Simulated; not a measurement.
# Gd3Ag3Si3, PBE: a self-consistent calculation at fixed positions

Program: an electronic-structure code (development build), plane waves with its own PAW datasets. The cell is a known structure type with other elements put in, then strained and with its atoms displaced. It was generated, and needn't be a real material.

## Input

Lengths are in Å, energies in eV and positions fractional. Keys for the starting density, mixing and convergence are left out.

```yaml
crystal:
  lattice:
    - [7.029228, 0.018679, -0.0549]
    - [-3.498437, 6.121032, -0.028866]
    - [-0.032441, -0.038426, 4.319262]
  atoms:
    - { symbol: Gd, position: [0.418291, 0.003714, 0.984858] }
    - { symbol: Gd, position: [0.596177, 0.593332, 0.010267] }
    - { symbol: Gd, position: [0.002588, 0.42271, 0.003711] }
    - { symbol: Ag, position: [0.739494, 0.9758, 0.492035] }
    - { symbol: Ag, position: [0.232792, 0.247855, 0.534195] }
    - { symbol: Ag, position: [0.031791, 0.792217, 0.482277] }
    - { symbol: Si, position: [0.653105, 0.321718, 0.497509] }
    - { symbol: Si, position: [0.331321, 0.676771, 0.449869] }
    - { symbol: Si, position: [0.999608, 0.984745, 0.981908] }
kpoints:
  mp_grid: { grid: [3, 3, 4], shift: [0.0, 0.5, 0.0] }
magnetization:
  spin_polarized: false
scf:
  occupations: { method: fermi_dirac }
  lower_state_search: "off"
hamiltonian:
  pseudopotentials: { kind: paw }
  xc: pbe
basis:
  ecutwfc: 420
```

## Result

- Free energy: -52658.9477 eV per cell, -5850.9942 eV per atom (its zero depends on the PAW datasets)
- Energy extrapolated to zero smearing: -52657.6811 eV per cell
- Valence electrons: 123
- k-points at the start of the run: 19
- Spin: not polarised

Electrons near each atom are the smooth valence density's integral over a sphere (radii in Å: Gd 1.40, Ag 1.40, Si 1.40). The spheres may overlap, only waves up to 11 Å⁻¹ are summed, and the values aren't ionic charges.

| Atom | Electrons |
|---|---|
| Gd 1 | 15.91 |
| Gd 2 | 15.88 |
| Gd 3 | 15.85 |
| Ag 4 | 18.16 |
| Ag 5 | 18.14 |
| Ag 6 | 18.21 |
| Si 7 | 3.26 |
| Si 8 | 3.39 |
| Si 9 | 3.35 |

Long-wave Fourier components of the smooth valence density, as its integral over the cell times exp(-iG·r), in electrons:

| h k l | d, Å | Re | Im |
|---|---|---|---|
| 0 1 0 | 6.130 | 10.8 | 3.25 |
| 1 0 0 | 6.111 | 6.49 | -2.54 |
| 1 -1 0 | 6.084 | 8.00 | 0.41 |
| 0 0 1 | 4.318 | -7.64 | 0.40 |
| 1 0 -1 | 3.564 | -23.1 | 4.51 |
| 0 1 -1 | 3.561 | -28.7 | -2.28 |
| 1 1 0 | 3.541 | -22.5 | 2.76 |
| 1 -1 -1 | 3.529 | -21.2 | -3.72 |
| 1 -2 0 | 3.525 | -19.7 | 0.13 |
| 1 -1 1 | 3.514 | -21.2 | -0.09 |
| 2 -1 0 | 3.514 | -22.2 | -3.95 |
| 0 1 1 | 3.501 | -17.8 | 0.52 |
| 1 0 1 | 3.490 | -15.1 | 1.81 |
| 0 2 0 | 3.065 | 8.85 | 8.68 |

This state isn't known to be the ground state.
